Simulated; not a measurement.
# SnI4, r2SCAN: a self-consistent calculation at fixed positions

Program: an electronic-structure code (development build), plane waves with its own PAW datasets. The cell is strained, with displaced atoms. It was generated, and needn't be a real material.

## Input

Lengths are in Å, energies in eV and positions fractional. Keys for the starting density, mixing and convergence are left out.

```yaml
crystal:
  lattice:
    - [6.248221, -0.046945, 0.039985]
    - [-0.046945, 6.270954, 0.109775]
    - [0.039985, 0.109775, 6.197966]
  atoms:
    - { symbol: Sn, position: [0.990717, 0.991824, 0.992986] }
    - { symbol: I, position: [0.219088, 0.2596, 0.246141] }
    - { symbol: I, position: [0.784722, 0.723533, 0.279367] }
    - { symbol: I, position: [0.261351, 0.736863, 0.78688] }
    - { symbol: I, position: [0.779276, 0.252498, 0.738407] }
kpoints:
  mp_grid: { grid: [3, 3, 3], shift: [0.5, 0.0, 0.5] }
magnetization:
  spin_polarized: false
scf:
  occupations: { method: fermi_dirac, width: 0.0365 }
  lower_state_search: "off"
hamiltonian:
  pseudopotentials: { kind: paw }
  xc: r2scan
basis:
  ecutwfc: 500
```

## Result

- Free energy: -36152.5790 eV per cell, -7230.5158 eV per atom (its zero depends on the PAW datasets)
- Energy extrapolated to zero smearing: -36152.5790 eV per cell
- Valence electrons: 82
- k-points at the start of the run: 14
- Spin: not polarised

Electrons near each atom are the smooth valence density's integral over a sphere (radii in Å: Sn 1.40, I 1.40). The spheres may overlap, only waves up to 11 Å⁻¹ are summed, and the values aren't ionic charges.

| Atom | Electrons |
|---|---|
| Sn 1 | 12.19 |
| I 2 | 15.08 |
| I 3 | 15.08 |
| I 4 | 15.08 |
| I 5 | 15.10 |

Long-wave Fourier components of the smooth valence density, as the integral over the cell of the density times exp(-iG·r), in electrons:

| h k l | d, Å | Re | Im |
|---|---|---|---|
| 0 1 0 | 6.268 | 7.14 | 0.38 |
| 1 0 0 | 6.247 | 19.6 | 0.31 |
| 0 0 1 | 6.195 | 11.8 | 0.25 |
| 0 1 1 | 4.486 | 10.3 | 3.92 |
| 1 -1 0 | 4.459 | 9.14 | 2.67 |
| 1 0 1 | 4.428 | 8.91 | -9.29 |
| 1 1 0 | 4.391 | 9.93 | -2.37 |
| 1 0 -1 | 4.370 | 9.67 | -2.59 |
| 0 1 -1 | 4.330 | 10.1 | -0.38 |
| 1 -1 -1 | 3.646 | 10.8 | 45.6 |
| 1 1 1 | 3.641 | 14.1 | 47.3 |
| 1 -1 1 | 3.592 | 0.71 | -42.9 |
| 1 1 -1 | 3.526 | 11.6 | -44.3 |
| 0 2 0 | 3.134 | -32.8 | -2.70 |

This state isn't known to be the ground state.
